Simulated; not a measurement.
# O2Na2H2, PBE: a self-consistent calculation at fixed positions

Program: an electronic-structure code (development build), plane waves with its own PAW datasets. The cell matches entry 8104275 of the Crystallography Open Database, at 1.014 times its volume per atom.

## Input

Lengths are in Å, energies in eV and positions fractional. Keys for the starting density, mixing and convergence are left out.

```yaml
crystal:
  lattice:
    - [3.44959526, 0.0, 0.0]
    - [0.0, 3.44356801, 0.0]
    - [-2.0677983, 0.0, 5.73411333]
  atoms:
    - { symbol: O, position: [0.164, 0.25, 0.227], spin: 0.1667 }
    - { symbol: O, position: [0.836, 0.75, 0.773], spin: 0.1667 }
    - { symbol: Na, position: [0.32, 0.25, 0.829], spin: 0.1667 }
    - { symbol: Na, position: [0.68, 0.75, 0.171], spin: 0.1667 }
    - { symbol: H, position: [0.054, 0.25, 0.386], spin: 0.1667 }
    - { symbol: H, position: [0.946, 0.75, 0.614], spin: 0.1667 }
kpoints:
  mp_grid: { grid: [6, 5, 3], shift: [0.5, 0.0, 0.5] }
magnetization:
  spin_polarized: true
scf:
  occupations: { method: fermi_dirac, width: 0.0653 }
hamiltonian:
  pseudopotentials: { kind: paw }
  xc: pbe
basis:
  ecutwfc: 420
total_charge: -1.0
```

## Result

- Free energy: -4135.1985 eV per cell, -689.1997 eV per atom (its zero depends on the PAW datasets)
- Energy extrapolated to zero smearing: -4135.1874 eV per cell
- Valence electrons: 33
- k-points at the start of the run: 27
- Spin: collinear, with every site's spin moment under 0.01 μB

Electrons near each atom are the smooth valence density's integral over a sphere (radii in Å: O 0.95, Na 1.40, H 0.66). The spheres may overlap, only waves up to 11 Å⁻¹ are summed, and the values aren't ionic charges.

| Atom | Electrons |
|---|---|
| O 1 | 5.70 |
| O 2 | 5.70 |
| Na 3 | 8.47 |
| Na 4 | 8.47 |
| H 5 | 0.75 |
| H 6 | 0.75 |

Long-wave Fourier components of the smooth valence density, as its integral over the cell times exp(-iG·r), in electrons:

| h k l | d, Å | Re | Im |
|---|---|---|---|
| 0 0 1 | 5.734 | 7.93 | 0.00 |
| 1 0 -1 | 3.354 | -5.37 | 0.00 |
| 1 0 0 | 3.245 | 0.32 | 0.00 |
| 0 1 1 | 2.952 | 2.01 | 0.00 |
| 0 1 -1 | 2.952 | -2.01 | 0.00 |
| 0 0 2 | 2.867 | -15.5 | 0.00 |
| 1 0 -2 | 2.638 | -8.77 | 0.00 |
| 1 0 1 | 2.486 | 0.46 | 0.00 |
| 1 1 -1 | 2.402 | 2.97 | 0.00 |
| 1 -1 -1 | 2.402 | -2.97 | 0.00 |
| 1 1 0 | 2.362 | -17.2 | 0.00 |
| 1 -1 0 | 2.362 | 17.2 | 0.00 |
| 0 1 2 | 2.203 | 8.36 | 0.00 |
| 0 1 -2 | 2.203 | -8.36 | 0.00 |

This state isn't known to be the ground state.
